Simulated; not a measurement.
# Lu2B6Re2, HSE06: a self-consistent calculation at fixed positions

Program: an electronic-structure code (development build), plane waves with its own PAW datasets. The cell is a known structure type with other elements put in, then strained and with its atoms displaced. It was generated, and needn't be a real material.

## Input

Lengths are in Å, energies in eV and positions fractional. Keys for the starting density, mixing and convergence are left out.

```yaml
crystal:
  lattice:
    - [5.174753, -0.049375, -0.002156]
    - [-2.630137, 4.47781, 0.037776]
    - [-0.002161, 0.042475, 5.180055]
  atoms:
    - { symbol: Lu, position: [0.331665, 0.670893, 0.248608] }
    - { symbol: Lu, position: [0.663251, 0.332658, 0.75123] }
    - { symbol: B, position: [0.763979, 0.542908, 0.246591] }
    - { symbol: B, position: [0.236298, 0.785554, 0.753146] }
    - { symbol: B, position: [0.439859, 0.219513, 0.24403] }
    - { symbol: B, position: [0.212516, 0.438878, 0.738378] }
    - { symbol: B, position: [0.777592, 0.232303, 0.24864] }
    - { symbol: B, position: [0.54417, 0.774725, 0.749205] }
    - { symbol: Re, position: [0.001403, 0.020275, 0.008388] }
    - { symbol: Re, position: [0.990961, 0.00146, 0.511383] }
kpoints:
  mp_grid: { grid: [3, 3, 2], shift: [0, 0, 0] }
magnetization:
  spin_polarized: false
scf:
  occupations: { method: fermi_dirac, width: 0.0928 }
hamiltonian:
  pseudopotentials: { kind: paw }
  xc: hse06
basis:
  ecutwfc: 420
```

## Result

The hybrid ran on the mesh above. Its free energy and density were then corrected to a 4×4×4 mesh, by adding the change that a PBE run showed between the two meshes.

- Free energy: -52142.3617 eV per cell, -5214.2362 eV per atom (its zero depends on the PAW datasets)
- Valence electrons: 98
- k-points at the start of the run: 10
- Spin: not polarised

Electrons near each atom are the smooth valence density's integral over a sphere (radii in Å: Lu 1.40, B 1.15, Re 1.40). The spheres may overlap, only waves up to 11 Å⁻¹ are summed, and the values aren't ionic charges.

| Atom | Electrons |
|---|---|
| Lu 1 | 23.00 |
| Lu 2 | 23.00 |
| B 3 | 3.21 |
| B 4 | 3.17 |
| B 5 | 3.22 |
| B 6 | 3.19 |
| B 7 | 3.23 |
| B 8 | 3.25 |
| Re 9 | 13.81 |
| Re 10 | 13.80 |

Long-wave Fourier components of the smooth valence density, as its integral over the cell times exp(-iG·r), in electrons:

| h k l | d, Å | Re | Im |
|---|---|---|---|
| 0 0 1 | 5.179 | 0.39 | 0.22 |
| 1 -1 0 | 4.511 | -1.35 | 1.50 |
| 0 1 0 | 4.452 | -0.34 | -1.58 |
| 1 0 0 | 4.437 | -1.25 | 0.03 |
| 1 -1 -1 | 3.417 | -26.4 | -0.63 |
| 0 1 1 | 3.404 | 26.5 | -1.03 |
| 1 -1 1 | 3.387 | 25.8 | 1.14 |
| 1 0 1 | 3.382 | -26.5 | -0.82 |
| 1 0 -1 | 3.357 | 26.0 | -0.21 |
| 0 1 -1 | 3.349 | -26.6 | -1.13 |
| 1 -2 0 | 2.596 | 44.8 | 3.44 |
| 0 0 2 | 2.590 | -24.4 | -2.07 |
| 2 -1 0 | 2.587 | 44.9 | 3.04 |
| 1 1 0 | 2.554 | 44.2 | -0.92 |

This state isn't known to be the ground state.
